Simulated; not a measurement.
# PtV3Se2TaO3, a composed functional: a self-consistent calculation at fixed positions

Program: an electronic-structure code (development build), plane waves with its own PAW datasets. The cell is a stack of two films. It was generated, and needn't be a real material.

## Input

Lengths are in Å, energies in eV and positions fractional. Keys for the starting density, mixing and convergence are left out.

```yaml
crystal:
  lattice:
    - [3.918247, -0.024552, 0.004735]
    - [0.035623, -5.785681, -0.096213]
    - [0.010286, 0.144056, 8.67795]
  atoms:
    - { symbol: Pt, position: [0.321725, 0.29321, 0.239305] }
    - { symbol: V, position: [0.411957, 0.790724, 0.228271] }
    - { symbol: V, position: [0.852456, 0.054443, 0.094899] }
    - { symbol: V, position: [0.851566, 0.516365, 0.086996] }
    - { symbol: Se, position: [0.807706, 0.534134, 0.42175] }
    - { symbol: Se, position: [0.98, 0.026498, 0.62923] }
    - { symbol: Ta, position: [0.451038, 0.48047, 0.835844] }
    - { symbol: O, position: [0.443294, 0.749739, 0.50642] }
    - { symbol: O, position: [0.505561, 0.200361, 0.544944] }
    - { symbol: O, position: [0.40471, 0.010719, 0.834882] }
kpoints:
  mp_grid: { grid: [5, 3, 2], shift: [0.0, 0.0, 0.0] }
magnetization:
  spin_polarized: false
scf:
  occupations: { method: cold, width: 0.0168 }
  lower_state_search: "off"
hamiltonian:
  pseudopotentials: { kind: paw }
  xc: { exchange: r2scan, correlation: pbe }
basis:
  ecutwfc: 500
```

## Result

- Free energy: -43871.0981 eV per cell, -4387.1098 eV per atom (its zero depends on the PAW datasets)
- Energy extrapolated to zero smearing: -43871.0979 eV per cell
- Valence electrons: 120
- k-points at the start of the run: 16
- Spin: not polarised

Electrons near each atom are the smooth valence density's integral over a sphere (radii in Å: Pt 1.40, V 1.40, Se 1.40, Ta 1.40, O 0.95). The spheres may overlap, only waves up to 11 Å⁻¹ are summed, and the values aren't ionic charges.

| Atom | Electrons |
|---|---|
| Pt 1 | 16.92 |
| V 2 | 11.81 |
| V 3 | 11.77 |
| V 4 | 12.03 |
| Se 5 | 14.88 |
| Se 6 | 14.45 |
| Ta 7 | 10.50 |
| O 8 | 5.47 |
| O 9 | 5.37 |
| O 10 | 5.37 |

Long-wave Fourier components of the smooth valence density, as its integral over the cell times exp(-iG·r), in electrons:

| h k l | d, Å | Re | Im |
|---|---|---|---|
| 0 0 1 | 8.674 | -2.83 | -21.3 |
| 0 1 0 | 5.783 | -4.86 | -7.46 |
| 0 1 -1 | 4.887 | -2.29 | -17.8 |
| 0 1 1 | 4.739 | -1.82 | 10.2 |
| 0 0 2 | 4.337 | -5.57 | -16.2 |
| 1 0 0 | 3.918 | -7.44 | 4.85 |
| 1 0 1 | 3.574 | -0.15 | 1.89 |
| 1 0 -1 | 3.567 | -1.27 | -3.46 |
| 0 1 -2 | 3.526 | 1.23 | 30.2 |
| 0 1 2 | 3.416 | -11.0 | -18.5 |
| 1 1 0 | 3.263 | 2.77 | -11.6 |
| 1 -1 0 | 3.225 | 12.3 | -4.88 |
| 1 1 -1 | 3.071 | 5.83 | -10.7 |
| 1 -1 1 | 3.044 | -3.33 | 13.4 |

This state isn't known to be the ground state.
